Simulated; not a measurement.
# Gd2Sb2, a composed functional: a self-consistent calculation at fixed positions

Program: an electronic-structure code (development build), plane waves with its own PAW datasets. The cell is strained, with displaced atoms. It was generated, and needn't be a real material.

## Input

Lengths are in Å, energies in eV and positions fractional. Keys for the starting density, mixing and convergence are left out.

```yaml
crystal:
  lattice:
    - [-3.114511, 0.03976, 3.153031]
    - [3.148997, 0.024527, 3.187518]
    - [-0.015233, 6.372891, 0.064287]
  atoms:
    - { symbol: Gd, position: [0.052029, 0.945881, 0.983281], spin: 7.0 }
    - { symbol: Gd, position: [0.540633, 0.555815, 0.50611], spin: -7.0 }
    - { symbol: Sb, position: [0.015661, 0.965926, 0.518937] }
    - { symbol: Sb, position: [0.452146, 0.36297, 0.060074] }
kpoints:
  mp_grid: { grid: [2, 2, 2], shift: [0, 0, 0] }
magnetization:
  spin_polarized: true
scf:
  occupations: { method: cold, width: 0.2053 }
hamiltonian:
  pseudopotentials: { kind: paw }
  xc:
    exchange: pbe
    correlation: pbe
    exx: { coeff: 0.209, omega: 0.148 }
basis:
  ecutwfc: 420
```

## Result

The hybrid ran on the mesh above. Its free energy and density were then corrected to a 4×4×3 mesh, by adding the change that a PBE run showed between the two meshes.

- Free energy: -31648.6195 eV per cell, -7912.1549 eV per atom (its zero depends on the PAW datasets)
- Valence electrons: 66
- k-points at the start of the run: 8
- Spin: collinear
- Total spin moment of the cell: about 0.0 μB

Electrons near each atom are the smooth valence density's integral over a sphere (radii in Å: Gd 1.40, Sb 1.40). The spheres may overlap, only waves up to 11 Å⁻¹ are summed, and the values aren't ionic charges. The spin moments are the program's own, from other spheres that don't overlap.

| Atom | Electrons | Spin moment, μB |
|---|---|---|
| Gd 1 | 15.69 | 7.01 |
| Gd 2 | 15.62 | -7.04 |
| Sb 3 | 13.36 | 0.03 |
| Sb 4 | 13.35 | -0.02 |

Long-wave Fourier components of the smooth valence density, as the integral over the cell of the density times exp(-iG·r), in electrons:

| h k l | d, Å | Re | Im |
|---|---|---|---|
| 0 0 1 | 6.372 | -0.89 | -1.08 |
| 0 1 0 | 4.480 | 3.87 | 2.78 |
| 1 0 0 | 4.431 | 0.22 | -5.52 |
| 0 1 1 | 3.684 | 2.37 | -5.26 |
| 1 0 1 | 3.668 | 2.67 | -3.09 |
| 0 1 -1 | 3.647 | 9.87 | -14.2 |
| 1 0 -1 | 3.608 | 4.09 | -14.3 |
| 0 0 2 | 3.186 | 37.4 | -7.25 |
| 1 1 0 | 3.170 | 32.5 | 3.68 |
| 1 -1 0 | 3.132 | 35.7 | -13.4 |
| 1 1 1 | 2.861 | -0.67 | 13.1 |
| 1 -1 1 | 2.816 | -4.11 | -9.03 |
| 1 1 -1 | 2.815 | -6.44 | 10.8 |
| 1 -1 -1 | 2.805 | -2.63 | -8.00 |

This state isn't known to be the ground state. The atoms' spin moments are those before the correction to the finer mesh.
